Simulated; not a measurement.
# Yb2TiH6, PBE: a self-consistent calculation at fixed positions

Program: an electronic-structure code (development build), plane waves with its own PAW datasets. The cell is a known structure type with other elements put in, at an estimated volume. It was generated, and needn't be a real material.

## Input

Lengths are in Å, energies in eV and positions fractional. Keys for the starting density, mixing and convergence are left out.

```yaml
crystal:
  lattice:
    - [5.12724173, 0.0, 0.0]
    - [-2.56362087, 4.44032456, 0.0]
    - [0.0, 0.0, 3.81815844]
  atoms:
    - { symbol: Yb, position: [0.3333, 0.6667, 0.2641] }
    - { symbol: Yb, position: [0.6667, 0.3333, 0.7359] }
    - { symbol: Ti, position: [0.0, 0.0, 0.0] }
    - { symbol: H, position: [0.8221, 0.1779, 0.243] }
    - { symbol: H, position: [0.8221, 0.6442, 0.243] }
    - { symbol: H, position: [0.3558, 0.1779, 0.243] }
    - { symbol: H, position: [0.1779, 0.8221, 0.757] }
    - { symbol: H, position: [0.6442, 0.8221, 0.757] }
    - { symbol: H, position: [0.1779, 0.3558, 0.757] }
kpoints:
  mp_grid: { grid: [4, 4, 5], shift: [0.0, 0.0, 0.5] }
magnetization:
  spin_polarized: true
scf:
  occupations: { method: fermi_dirac }
hamiltonian:
  pseudopotentials: { kind: paw }
  xc: pbe
basis:
  ecutwfc: 420
```

## Result

- Free energy: -30188.4253 eV per cell, -3354.2695 eV per atom (its zero depends on the PAW datasets)
- Energy extrapolated to zero smearing: -30188.3370 eV per cell
- Valence electrons: 66
- k-points at the start of the run: 27
- Spin: collinear
- Total spin moment of the cell: about 1.9 μB

Electrons near each atom are the smooth valence density's integral over a sphere (radii in Å: Yb 1.40, Ti 1.40, H 0.66). The spheres may overlap, only waves up to 11 Å⁻¹ are summed, and the values aren't ionic charges. The spin moments are the program's own, from other spheres that don't overlap.

| Atom | Electrons | Spin moment, μB |
|---|---|---|
| Yb 1 | 22.08 | 0.06 |
| Yb 2 | 22.08 | 0.06 |
| Ti 3 | 11.28 | 0.77 |
| H 4 | 0.69 | 0.01 |
| H 5 | 0.69 | 0.01 |
| H 6 | 0.69 | 0.01 |
| H 7 | 0.69 | 0.01 |
| H 8 | 0.69 | 0.01 |
| H 9 | 0.69 | 0.01 |

Long-wave Fourier components of the smooth valence density, as its integral over the cell times exp(-iG·r), in electrons:

| h k l | d, Å | Re | Im |
|---|---|---|---|
| 0 1 0 | 4.440 | -9.88 | 0.00 |
| 1 0 0 | 4.440 | -9.88 | 0.00 |
| 1 -1 0 | 4.440 | -9.90 | 0.00 |
| 0 0 1 | 3.818 | 5.70 | 0.00 |
| 0 1 1 | 2.895 | 34.9 | 0.00 |
| 0 1 -1 | 2.895 | -17.8 | 0.00 |
| 1 0 1 | 2.895 | -17.8 | 0.00 |
| 1 0 -1 | 2.895 | 34.9 | 0.00 |
| 1 -1 1 | 2.895 | 34.9 | 0.00 |
| 1 -1 -1 | 2.895 | -17.8 | 0.00 |
| 1 1 0 | 2.564 | 34.8 | 0.00 |
| 2 -1 0 | 2.564 | 34.8 | 0.00 |
| 1 -2 0 | 2.564 | 34.8 | 0.00 |
| 0 2 0 | 2.220 | -9.46 | 0.00 |

This state isn't known to be the ground state.
